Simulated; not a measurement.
# Ag4RbPb, a composed functional: a self-consistent calculation at fixed positions

Program: an electronic-structure code (development build), plane waves with its own PAW datasets. The cell is a crystal's, with a point defect. It was generated, and needn't be a real material.

## Input

Lengths are in Å, energies in eV and positions fractional. Keys for the starting density, mixing and convergence are left out.

```yaml
crystal:
  lattice:
    - [6.014247, -0.239728, -0.031785]
    - [-3.214734, 5.35534, -0.077731]
    - [-0.025811, -0.08779, 4.964831]
  atoms:
    - { symbol: Ag, position: [0.466816, 0.02024, 0.497441] }
    - { symbol: Ag, position: [0.496037, 0.491682, 0.448477] }
    - { symbol: Ag, position: [0.983563, 0.500748, 0.455856] }
    - { symbol: Rb, position: [0.990784, 0.035131, 0.01024] }
    - { symbol: Ag, position: [0.356488, 0.669674, 0.020668] }
    - { symbol: Pb, position: [0.684181, 0.339537, 0.027416] }
kpoints:
  mp_grid: { grid: [4, 4, 4], shift: [0.0, 0.0, 0.0] }
magnetization:
  spin_polarized: false
scf:
  occupations: { method: tetrahedron }
  lower_state_search: "off"
hamiltonian:
  pseudopotentials: { kind: paw }
  xc: { exchange: b88, correlation: lyp }
basis:
  ecutwfc: 420
```

## Result

- Free energy: -45636.4595 eV per cell, -7606.0766 eV per atom (its zero depends on the PAW datasets)
- Valence electrons: 99
- k-points at the start of the run: 36
- Spin: not polarised

Electrons near each atom are the smooth valence density's integral over a sphere (radii in Å: Ag 1.40, Rb 1.40, Pb 1.40). The spheres may overlap, only waves up to 11 Å⁻¹ are summed, and the values aren't ionic charges.

| Atom | Electrons |
|---|---|
| Ag 1 | 18.01 |
| Ag 2 | 18.04 |
| Ag 3 | 18.10 |
| Rb 4 | 7.51 |
| Ag 5 | 17.97 |
| Pb 6 | 12.16 |

Long-wave Fourier components of the smooth valence density, as its integral over the cell times exp(-iG·r), in electrons:

| h k l | d, Å | Re | Im |
|---|---|---|---|
| 1 -1 0 | 5.391 | -21.8 | 0.14 |
| 0 1 0 | 5.221 | -23.9 | 0.70 |
| 1 0 0 | 5.032 | -24.0 | -4.51 |
| 0 0 1 | 4.962 | -13.8 | -14.2 |
| 1 -1 1 | 3.664 | 8.08 | 14.6 |
| 0 1 -1 | 3.663 | 6.55 | -3.37 |
| 1 -1 -1 | 3.638 | 8.22 | 12.9 |
| 1 0 -1 | 3.584 | 6.36 | -3.17 |
| 0 1 1 | 3.533 | 6.45 | 15.7 |
| 1 0 1 | 3.485 | 6.63 | 1.29 |
| 1 -2 0 | 3.120 | 12.8 | -2.89 |
| 2 -1 0 | 3.000 | 9.23 | 0.54 |
| 1 1 0 | 2.912 | 10.9 | -5.00 |
| 2 -2 0 | 2.695 | 24.5 | 8.84 |

This state isn't known to be the ground state.
